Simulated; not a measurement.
# Zn2O6NH3, PBE: a self-consistent calculation at fixed positions

Program: an electronic-structure code (development build), plane waves with its own PAW datasets. The cell is a known structure type with other elements put in, at an estimated volume. It was generated, and needn't be a real material.

## Input

Lengths are in Å, energies in eV and positions fractional. Keys for the starting density, mixing and convergence are left out.

```yaml
crystal:
  lattice:
    - [3.105, 5.378018, 0.0]
    - [-3.105, 5.378018, 0.0]
    - [0.0, 0.0, 3.419101]
  atoms:
    - { symbol: Zn, position: [0.3333, 0.3334, 0.0] }
    - { symbol: Zn, position: [0.6667, 0.6666, 0.0] }
    - { symbol: O, position: [0.1796, 0.0, 0.0] }
    - { symbol: O, position: [0.0, 0.8204, 0.0] }
    - { symbol: O, position: [0.8204, 0.1796, 0.0] }
    - { symbol: "N", position: [0.0, 0.0, 0.0] }
    - { symbol: O, position: [0.4486, 0.5514, 0.5] }
    - { symbol: O, position: [0.5514, 0.0, 0.5] }
    - { symbol: O, position: [0.0, 0.4486, 0.5] }
    - { symbol: H, position: [0.308161, 0.691839, 0.5] }
    - { symbol: H, position: [0.691839, 0.0, 0.5] }
    - { symbol: H, position: [0.0, 0.308161, 0.5] }
kpoints:
  mp_grid: { grid: [4, 4, 5], shift: [0.0, 0.0, 0.5] }
magnetization:
  spin_polarized: false
scf:
  occupations: { method: fermi_dirac }
  lower_state_search: "off"
hamiltonian:
  pseudopotentials: { kind: paw }
  xc: pbe
basis:
  ecutwfc: 420
```

## Result

- Free energy: -10463.4920 eV per cell, -871.9577 eV per atom (its zero depends on the PAW datasets)
- Energy extrapolated to zero smearing: -10463.4918 eV per cell
- Valence electrons: 68
- k-points at the start of the run: 21
- Spin: not polarised

Electrons near each atom are the smooth valence density's integral over a sphere (radii in Å: Zn 1.40, O 0.95, N 1.02, H 0.66). The spheres may overlap, only waves up to 11 Å⁻¹ are summed, and the values aren't ionic charges.

| Atom | Electrons |
|---|---|
| Zn 1 | 10.57 |
| Zn 2 | 10.57 |
| O 3 | 6.40 |
| O 4 | 6.40 |
| O 5 | 6.40 |
| N 6 | 8.61 |
| O 7 | 5.82 |
| O 8 | 5.82 |
| O 9 | 5.82 |
| H 10 | 1.35 |
| H 11 | 1.35 |
| H 12 | 1.35 |

Long-wave Fourier components of the smooth valence density, as its integral over the cell times exp(-iG·r), in electrons:

| h k l | d, Å | Re | Im |
|---|---|---|---|
| 1 0 0 | 5.378 | -0.95 | 0.00 |
| 1 1 0 | 5.378 | -0.95 | 0.00 |
| 0 1 0 | 5.378 | -0.96 | 0.00 |
| 0 0 1 | 3.419 | 19.1 | 0.00 |
| 2 1 0 | 3.105 | 15.0 | -2.37 |
| 1 -1 0 | 3.105 | 15.0 | 2.37 |
| 1 2 0 | 3.105 | 15.0 | 2.37 |
| 1 0 1 | 2.885 | 6.64 | 0.00 |
| 1 0 -1 | 2.885 | 6.64 | 0.00 |
| 1 1 1 | 2.885 | 6.64 | 0.00 |
| 1 1 -1 | 2.885 | 6.64 | 0.00 |
| 0 1 1 | 2.885 | 6.63 | 0.00 |
| 0 1 -1 | 2.885 | 6.63 | 0.00 |
| 2 0 0 | 2.689 | 4.12 | 0.00 |

This state isn't known to be the ground state.
